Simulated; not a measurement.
# IAs4O6Cs, r2SCAN: a self-consistent calculation at fixed positions

Program: an electronic-structure code (development build), plane waves with its own PAW datasets. The cell is a known structure type with other elements put in, at an estimated volume. It was generated, and needn't be a real material.

## Input

Lengths are in Å, energies in eV and positions fractional. Keys for the starting density, mixing and convergence are left out.

```yaml
crystal:
  lattice:
    - [2.696102, 4.669786, 0.0]
    - [-2.696102, 4.669786, 0.0]
    - [0.0, 0.0, 9.362076]
  atoms:
    - { symbol: I, position: [0.0, 0.0, 0.0] }
    - { symbol: As, position: [0.3333, 0.3334, 0.21503] }
    - { symbol: As, position: [0.6666, 0.6667, 0.21503] }
    - { symbol: As, position: [0.3333, 0.3334, 0.78497] }
    - { symbol: As, position: [0.6667, 0.6667, 0.78497] }
    - { symbol: O, position: [0.5, 0.5, 0.3209] }
    - { symbol: O, position: [0.5, 0.0, 0.3209] }
    - { symbol: O, position: [0.0, 0.5, 0.3209] }
    - { symbol: O, position: [0.0, 0.5, 0.6791] }
    - { symbol: O, position: [0.5, 0.0, 0.6791] }
    - { symbol: O, position: [0.5, 0.5, 0.6791] }
    - { symbol: Cs, position: [0.0, 0.0, 0.5] }
kpoints:
  mp_grid: { grid: [4, 4, 2], shift: [0.0, 0.0, 0.0] }
magnetization:
  spin_polarized: false
scf:
  occupations: { method: fermi_dirac }
  lower_state_search: "off"
hamiltonian:
  pseudopotentials: { kind: paw }
  xc: r2scan
basis:
  ecutwfc: 500
```

## Result

- Free energy: -36084.5375 eV per cell, -3007.0448 eV per atom (its zero depends on the PAW datasets)
- Energy extrapolated to zero smearing: -36084.5375 eV per cell
- Valence electrons: 122
- k-points at the start of the run: 14
- Spin: not polarised

Electrons near each atom are the smooth valence density's integral over a sphere (radii in Å: I 1.40, As 1.40, O 0.95, Cs 1.40). The spheres may overlap, only waves up to 11 Å⁻¹ are summed, and the values aren't ionic charges.

| Atom | Electrons |
|---|---|
| I 1 | 15.11 |
| As 2 | 14.73 |
| As 3 | 14.73 |
| As 4 | 14.73 |
| As 5 | 14.73 |
| O 6 | 5.75 |
| O 7 | 5.75 |
| O 8 | 5.75 |
| O 9 | 5.75 |
| O 10 | 5.75 |
| O 11 | 5.75 |
| Cs 12 | 6.69 |

Long-wave Fourier components of the smooth valence density, as its integral over the cell times exp(-iG·r), in electrons:

| h k l | d, Å | Re | Im |
|---|---|---|---|
| 0 0 1 | 9.362 | 5.34 | 0.00 |
| 0 0 2 | 4.681 | -44.9 | 0.00 |
| 1 1 0 | 4.670 | -16.1 | 0.00 |
| 1 0 0 | 4.670 | -16.1 | 0.00 |
| 0 1 0 | 4.670 | -16.1 | 0.01 |
| 1 1 1 | 4.179 | 7.06 | -0.01 |
| 1 1 -1 | 4.179 | 7.06 | 0.01 |
| 1 0 1 | 4.179 | 7.06 | 0.01 |
| 1 0 -1 | 4.179 | 7.06 | -0.01 |
| 0 1 1 | 4.179 | 7.06 | 0.00 |
| 0 1 -1 | 4.179 | 7.06 | 0.00 |
| 1 1 2 | 3.306 | 39.2 | -0.01 |
| 1 1 -2 | 3.306 | 39.2 | 0.00 |
| 1 0 2 | 3.306 | 39.2 | 0.01 |

This state isn't known to be the ground state.
